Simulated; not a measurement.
# Hf4Si4Te4, r2SCAN: a self-consistent calculation at fixed positions

Program: an electronic-structure code (development build), plane waves with its own PAW datasets. The cell is a slab in vacuum. It was generated, and needn't be a real material.

## Input

Lengths are in Å, energies in eV and positions fractional. Keys for the starting density, mixing and convergence are left out.

```yaml
crystal:
  lattice:
    - [10.763221, 0.0, 0.0]
    - [-0.055451, -3.626159, 0.0]
    - [0.0, 0.0, 19.304246]
  atoms:
    - { symbol: Hf, position: [0.21065, 0.512677, 0.142778] }
    - { symbol: Hf, position: [0.243573, 0.600227, 0.325137] }
    - { symbol: Hf, position: [0.797053, 0.997225, 0.045992] }
    - { symbol: Hf, position: [0.825948, 0.042444, 0.236646] }
    - { symbol: Si, position: [0.013745, 0.955882, 0.134698] }
    - { symbol: Si, position: [0.039339, 0.095481, 0.317305] }
    - { symbol: Si, position: [0.995288, 0.52624, 0.035251] }
    - { symbol: Si, position: [0.021273, 0.550422, 0.231041] }
    - { symbol: Te, position: [0.663438, 0.469979, 0.156894] }
    - { symbol: Te, position: [0.683869, 0.481939, 0.332144] }
    - { symbol: Te, position: [0.34365, 0.003088, 0.049658] }
    - { symbol: Te, position: [0.404179, 0.006847, 0.228013] }
kpoints:
  mp_grid: { grid: [2, 5, 1], shift: [0.0, 0.0, 0.0] }
magnetization:
  spin_polarized: false
scf:
  occupations: { method: fermi_dirac }
  lower_state_search: "off"
hamiltonian:
  pseudopotentials: { kind: paw }
  xc: r2scan
basis:
  ecutwfc: 500
```

## Result

- Free energy: -93466.9894 eV per cell, -7788.9158 eV per atom (its zero depends on the PAW datasets)
- Energy extrapolated to zero smearing: -93466.8588 eV per cell
- Valence electrons: 184
- k-points at the start of the run: 6
- Spin: not polarised

Electrons near each atom are the smooth valence density's integral over a sphere (radii in Å: Hf 1.40, Si 1.40, Te 1.40). The spheres may overlap, only waves up to 11 Å⁻¹ are summed, and the values aren't ionic charges.

| Atom | Electrons |
|---|---|
| Hf 1 | 23.87 |
| Hf 2 | 23.69 |
| Hf 3 | 23.70 |
| Hf 4 | 23.92 |
| Si 5 | 3.50 |
| Si 6 | 3.30 |
| Si 7 | 3.12 |
| Si 8 | 3.67 |
| Te 9 | 14.17 |
| Te 10 | 14.05 |
| Te 11 | 14.07 |
| Te 12 | 14.07 |

Long-wave Fourier components of the smooth valence density, as its integral over the cell times exp(-iG·r), in electrons:

| h k l | d, Å | Re | Im |
|---|---|---|---|
| 0 0 1 | 19.304 | 54.4 | -134 |
| 1 0 0 | 10.762 | 5.32 | 1.01 |
| 0 0 2 | 9.652 | -42.6 | -38.9 |
| 1 0 1 | 9.400 | 2.02 | 5.42 |
| 1 0 -1 | 9.400 | 8.01 | 10.3 |
| 1 0 2 | 7.186 | 5.07 | 1.13 |
| 1 0 -2 | 7.186 | -2.48 | 8.62 |
| 0 0 3 | 6.435 | 15.9 | -2.31 |
| 1 0 3 | 5.523 | -7.87 | 3.33 |
| 1 0 -3 | 5.523 | 8.92 | 3.51 |
| 2 0 0 | 5.381 | -78.3 | 19.1 |
| 2 0 1 | 5.183 | -13.0 | 75.0 |
| 2 0 -1 | 5.183 | -27.6 | -35.8 |
| 0 0 4 | 4.826 | 3.91 | -34.3 |

This state isn't known to be the ground state.
